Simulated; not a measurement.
# Sb2F6, PBE: a self-consistent calculation at fixed positions

Program: an electronic-structure code (development build), plane waves with its own PAW datasets. The cell matches entry 1527327 of the Crystallography Open Database, at 1.008 times its volume per atom.

## Input

Lengths are in Å, energies in eV and positions fractional. Keys for the starting density, mixing and convergence are left out.

```yaml
crystal:
  lattice:
    - [2.481974, 3.74051, 0.0]
    - [2.481974, -3.74051, 0.0]
    - [0.0, 0.0, -7.280456]
  atoms:
    - { symbol: Sb, position: [0.2138, 0.7862, 0.75] }
    - { symbol: Sb, position: [0.7862, 0.2138, 0.25] }
    - { symbol: F, position: [0.6004, 0.7056, 0.75] }
    - { symbol: F, position: [0.7056, 0.6004, 0.25] }
    - { symbol: F, position: [0.0338, 0.4458, 0.9315] }
    - { symbol: F, position: [0.0338, 0.4458, 0.5685] }
    - { symbol: F, position: [0.4458, 0.0338, 0.0685] }
    - { symbol: F, position: [0.4458, 0.0338, 0.4315] }
kpoints:
  mp_grid: { grid: [4, 4, 3], shift: [0.0, 0.0, 0.5] }
magnetization:
  spin_polarized: false
scf:
  occupations: { method: fermi_dirac, width: 0.0135 }
  lower_state_search: "off"
hamiltonian:
  pseudopotentials: { kind: paw }
  xc: pbe
basis:
  ecutwfc: 420
```

## Result

- Free energy: -17820.8996 eV per cell, -2227.6125 eV per atom (its zero depends on the PAW datasets)
- Energy extrapolated to zero smearing: -17820.8996 eV per cell
- Valence electrons: 72
- k-points at the start of the run: 14
- Spin: not polarised

Electrons near each atom are the smooth valence density's integral over a sphere (radii in Å: Sb 1.40, F 0.96). The spheres may overlap, only waves up to 11 Å⁻¹ are summed, and the values aren't ionic charges.

| Atom | Electrons |
|---|---|
| Sb 1 | 13.36 |
| Sb 2 | 13.36 |
| F 3 | 6.75 |
| F 4 | 6.75 |
| F 5 | 6.73 |
| F 6 | 6.73 |
| F 7 | 6.73 |
| F 8 | 6.73 |

Long-wave Fourier components of the smooth valence density, as its integral over the cell times exp(-iG·r), in electrons:

| h k l | d, Å | Re | Im |
|---|---|---|---|
| 0 1 0 | 4.136 | -1.38 | 2.76 |
| 1 0 0 | 4.136 | -1.38 | 2.76 |
| 1 -1 0 | 3.740 | -29.0 | 0.00 |
| 0 0 2 | 3.640 | -16.3 | 0.00 |
| 1 0 1 | 3.596 | 20.8 | 6.25 |
| 1 0 -1 | 3.596 | -20.8 | -6.25 |
| 0 1 1 | 3.596 | -20.8 | -6.25 |
| 0 1 -1 | 3.596 | 20.8 | 6.25 |
| 1 -1 1 | 3.327 | -3.65 | 0.00 |
| 1 -1 -1 | 3.327 | 3.65 | 0.00 |
| 0 1 2 | 2.733 | 1.96 | -11.6 |
| 0 1 -2 | 2.733 | 1.96 | -11.6 |
| 1 0 2 | 2.733 | 1.96 | -11.6 |
| 1 0 -2 | 2.733 | 1.96 | -11.6 |

This state isn't known to be the ground state.
